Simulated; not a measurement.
# Se4Be4, B3LYP: a self-consistent calculation at fixed positions

Program: an electronic-structure code (development build), plane waves with its own PAW datasets. The cell is a known structure type with other elements put in, then strained and with its atoms displaced. It was generated, and needn't be a real material.

## Input

Lengths are in Å, energies in eV and positions fractional. Keys for the starting density, mixing and convergence are left out.

```yaml
crystal:
  lattice:
    - [5.138399, 0.0783, 0.126121]
    - [0.0783, 5.235387, 0.140851]
    - [0.126121, 0.140851, 4.756694]
  atoms:
    - { symbol: Se, position: [0.84901, 0.851343, 0.842575] }
    - { symbol: Se, position: [0.653621, 0.181696, 0.338581] }
    - { symbol: Se, position: [0.337132, 0.645554, 0.161435] }
    - { symbol: Se, position: [0.132363, 0.336553, 0.652196] }
    - { symbol: Be, position: [0.143915, 0.122938, 0.157566] }
    - { symbol: Be, position: [0.343828, 0.812202, 0.650921] }
    - { symbol: Be, position: [0.658961, 0.307646, 0.838524] }
    - { symbol: Be, position: [0.84967, 0.632112, 0.349471] }
kpoints:
  mp_grid: { grid: [2, 2, 3], shift: [0, 0, 0] }
magnetization:
  spin_polarized: false
scf:
  occupations: { method: fermi_dirac, width: 0.0273 }
hamiltonian:
  pseudopotentials: { kind: paw }
  xc: b3lyp
basis:
  ecutwfc: 420
```

## Result

The hybrid ran on the mesh above. Its free energy and density were then corrected to a 4×4×4 mesh, by adding the change that a BLYP run showed between the two meshes.

- Free energy: -22286.4241 eV per cell, -2785.8030 eV per atom (its zero depends on the PAW datasets)
- Valence electrons: 72
- k-points at the start of the run: 8
- Spin: not polarised

Electrons near each atom are the smooth valence density's integral over a sphere (radii in Å: Se 1.40, Be 1.31). The spheres may overlap, only waves up to 11 Å⁻¹ are summed, and the values aren't ionic charges.

| Atom | Electrons |
|---|---|
| Se 1 | 15.09 |
| Se 2 | 15.12 |
| Se 3 | 15.08 |
| Se 4 | 15.11 |
| Be 5 | 1.33 |
| Be 6 | 1.32 |
| Be 7 | 1.45 |
| Be 8 | 1.37 |

Long-wave Fourier components of the smooth valence density, as its integral over the cell times exp(-iG·r), in electrons:

| h k l | d, Å | Re | Im |
|---|---|---|---|
| 0 1 0 | 5.227 | -1.53 | -2.29 |
| 1 0 0 | 5.132 | 2.49 | 0.65 |
| 0 0 1 | 4.747 | -0.42 | -0.60 |
| 1 1 0 | 3.714 | 3.03 | 20.0 |
| 0 1 1 | 3.615 | 0.49 | 23.8 |
| 1 -1 0 | 3.612 | -1.08 | 19.8 |
| 1 0 1 | 3.575 | -1.75 | 22.3 |
| 0 1 -1 | 3.421 | 2.05 | 17.7 |
| 1 0 -1 | 3.401 | 0.73 | -22.1 |
| 1 1 1 | 3.038 | 9.25 | -22.2 |
| 1 -1 -1 | 2.879 | 9.60 | -22.3 |
| 1 -1 1 | 2.870 | 5.95 | 23.1 |
| 1 1 -1 | 2.824 | 5.26 | 26.3 |
| 0 2 0 | 2.614 | -17.0 | 0.98 |

This state isn't known to be the ground state.
